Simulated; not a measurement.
# Rh3TbB, PBE: a self-consistent calculation at fixed positions

Program: an electronic-structure code (development build), plane waves with its own PAW datasets. The cell is a known structure type with other elements put in, then strained and with its atoms displaced. It was generated, and needn't be a real material.

## Input

Lengths are in Å, energies in eV and positions fractional. Keys for the starting density, mixing and convergence are left out.

```yaml
crystal:
  lattice:
    - [4.099571, 0.016167, 0.003932]
    - [0.016167, 4.16581, -0.041516]
    - [0.003932, -0.041516, 4.078283]
  atoms:
    - { symbol: Rh, position: [0.019231, 0.482556, 0.51528] }
    - { symbol: Rh, position: [0.511605, 0.995807, 0.513606] }
    - { symbol: Rh, position: [0.509401, 0.449832, 0.980547] }
    - { symbol: Tb, position: [0.967134, 0.978181, 0.010006] }
    - { symbol: B, position: [0.519289, 0.493572, 0.488792] }
kpoints:
  mp_grid: { grid: [5, 4, 5], shift: [0.0, 0.0, 0.5] }
magnetization:
  spin_polarized: false
scf:
  occupations: { method: fermi_dirac }
  lower_state_search: "off"
hamiltonian:
  pseudopotentials: { kind: paw }
  xc: pbe
basis:
  ecutwfc: 420
```

## Result

- Free energy: -29305.9920 eV per cell, -5861.1984 eV per atom (its zero depends on the PAW datasets)
- Energy extrapolated to zero smearing: -29305.5290 eV per cell
- Valence electrons: 73
- k-points at the start of the run: 51
- Spin: not polarised

Electrons near each atom are the smooth valence density's integral over a sphere (radii in Å: Rh 1.40, Tb 1.40, B 1.15). The spheres may overlap, only waves up to 11 Å⁻¹ are summed, and the values aren't ionic charges.

| Atom | Electrons |
|---|---|
| Rh 1 | 16.59 |
| Rh 2 | 16.59 |
| Rh 3 | 16.65 |
| Tb 4 | 17.10 |
| B 5 | 3.60 |

Long-wave Fourier components of the smooth valence density, as its integral over the cell times exp(-iG·r), in electrons:

| h k l | d, Å | Re | Im |
|---|---|---|---|
| 0 1 0 | 4.165 | -0.31 | -3.34 |
| 1 0 0 | 4.099 | -1.21 | 3.32 |
| 0 0 1 | 4.078 | -0.90 | 2.95 |
| 0 1 -1 | 2.944 | 2.02 | 1.18 |
| 1 1 0 | 2.933 | 1.21 | 7.02 |
| 1 -1 0 | 2.910 | 1.75 | 0.20 |
| 1 0 1 | 2.894 | 2.20 | 1.50 |
| 1 0 -1 | 2.888 | 1.92 | 5.03 |
| 0 1 1 | 2.885 | 3.12 | -2.67 |
| 1 1 -1 | 2.396 | 33.3 | 6.04 |
| 1 -1 1 | 2.386 | 33.1 | -6.24 |
| 1 1 1 | 2.367 | 32.6 | 3.69 |
| 1 -1 -1 | 2.352 | 32.3 | -3.80 |
| 0 2 0 | 2.083 | 28.0 | 8.28 |

This state isn't known to be the ground state.
